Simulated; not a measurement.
# Tl4Ti4O4, PBE +U: a self-consistent calculation at fixed positions

Program: an electronic-structure code (development build), plane waves with its own PAW datasets. The cell is a known structure type with other elements put in, at an estimated volume. It was generated, and needn't be a real material.

## Input

Lengths are in Å, energies in eV and positions fractional. Keys for the starting density, mixing and convergence are left out.

```yaml
crystal:
  lattice:
    - [0.0, 0.0, 5.44012088]
    - [4.47569364, -4.47569364, 2.72006044]
    - [4.47569364, 4.47569364, -2.72006044]
  atoms:
    - { symbol: Tl, position: [0.25, 0.18, 0.18] }
    - { symbol: Tl, position: [0.57, 0.18, 0.82] }
    - { symbol: Tl, position: [0.25, 0.82, 0.82] }
    - { symbol: Tl, position: [0.93, 0.82, 0.18] }
    - { symbol: Ti, position: [0.897, 0.203, 0.497] }
    - { symbol: Ti, position: [0.9, 0.497, 0.797] }
    - { symbol: Ti, position: [0.603, 0.797, 0.503] }
    - { symbol: Ti, position: [0.6, 0.503, 0.203] }
    - { symbol: O, position: [0.75, 0.18, 0.18] }
    - { symbol: O, position: [0.07, 0.18, 0.82] }
    - { symbol: O, position: [0.75, 0.82, 0.82] }
    - { symbol: O, position: [0.43, 0.82, 0.18] }
kpoints:
  mp_grid: { grid: [4, 3, 3], shift: [0.0, 0.0, 0.0] }
magnetization:
  spin_polarized: true
scf:
  occupations: { method: fermi_dirac }
hamiltonian:
  pseudopotentials: { kind: paw }
  xc: pbe
  hubbard:
    projectors: all-electron-ortho-atomic
    sites: [{ species: Ti, l: d, u_eff: 4.65 }]
basis:
  ecutwfc: 420
```

## Result

- Free energy: -58029.5974 eV per cell, -4835.7998 eV per atom (its zero depends on the PAW datasets)
- Energy extrapolated to zero smearing: -58029.5606 eV per cell
- Valence electrons: 124
- k-points at the start of the run: 19 (the crystal's symmetry wasn't imposed)
- Spin: collinear
- Total spin moment of the cell: about 0.0 μB

Electrons near each atom are the smooth valence density's integral over a sphere (radii in Å: Tl 1.40, Ti 1.40, O 0.95). The spheres may overlap, only waves up to 11 Å⁻¹ are summed, and the values aren't ionic charges. The spin moments are the program's own, from other spheres that don't overlap.

| Atom | Electrons | Spin moment, μB |
|---|---|---|
| Tl 1 | 11.38 | -0.01 |
| Tl 2 | 11.38 | 0.01 |
| Tl 3 | 11.38 | 0.01 |
| Tl 4 | 11.38 | -0.01 |
| Ti 5 | 11.03 | 1.24 |
| Ti 6 | 11.03 | 1.21 |
| Ti 7 | 11.03 | -1.24 |
| Ti 8 | 11.03 | -1.21 |
| O 9 | 5.75 | -0.01 |
| O 10 | 5.75 | -0.01 |
| O 11 | 5.75 | 0.01 |
| O 12 | 5.75 | 0.01 |

Long-wave Fourier components of the smooth valence density, as its integral over the cell times exp(-iG·r), in electrons:

| h k l | d, Å | Re | Im |
|---|---|---|---|
| 0 0 1 | 6.330 | 13.4 | 0.00 |
| 0 1 0 | 6.330 | 13.4 | 0.00 |
| 1 0 0 | 4.649 | 0.00 | 17.4 |
| 1 0 -1 | 4.649 | 0.00 | -17.4 |
| 1 1 0 | 4.649 | 0.00 | -17.4 |
| 1 1 -1 | 4.649 | 0.00 | 17.4 |
| 0 1 1 | 4.476 | -0.06 | 0.00 |
| 0 1 -1 | 4.476 | -0.03 | 0.00 |
| 1 0 1 | 3.224 | 0.00 | -0.99 |
| 1 0 -2 | 3.224 | 0.00 | 0.45 |
| 1 1 1 | 3.224 | 0.00 | 0.43 |
| 1 1 -2 | 3.224 | 0.00 | -0.99 |
| 1 2 0 | 3.224 | 0.00 | 0.99 |
| 1 2 -1 | 3.224 | 0.00 | -0.45 |

This state isn't known to be the ground state.
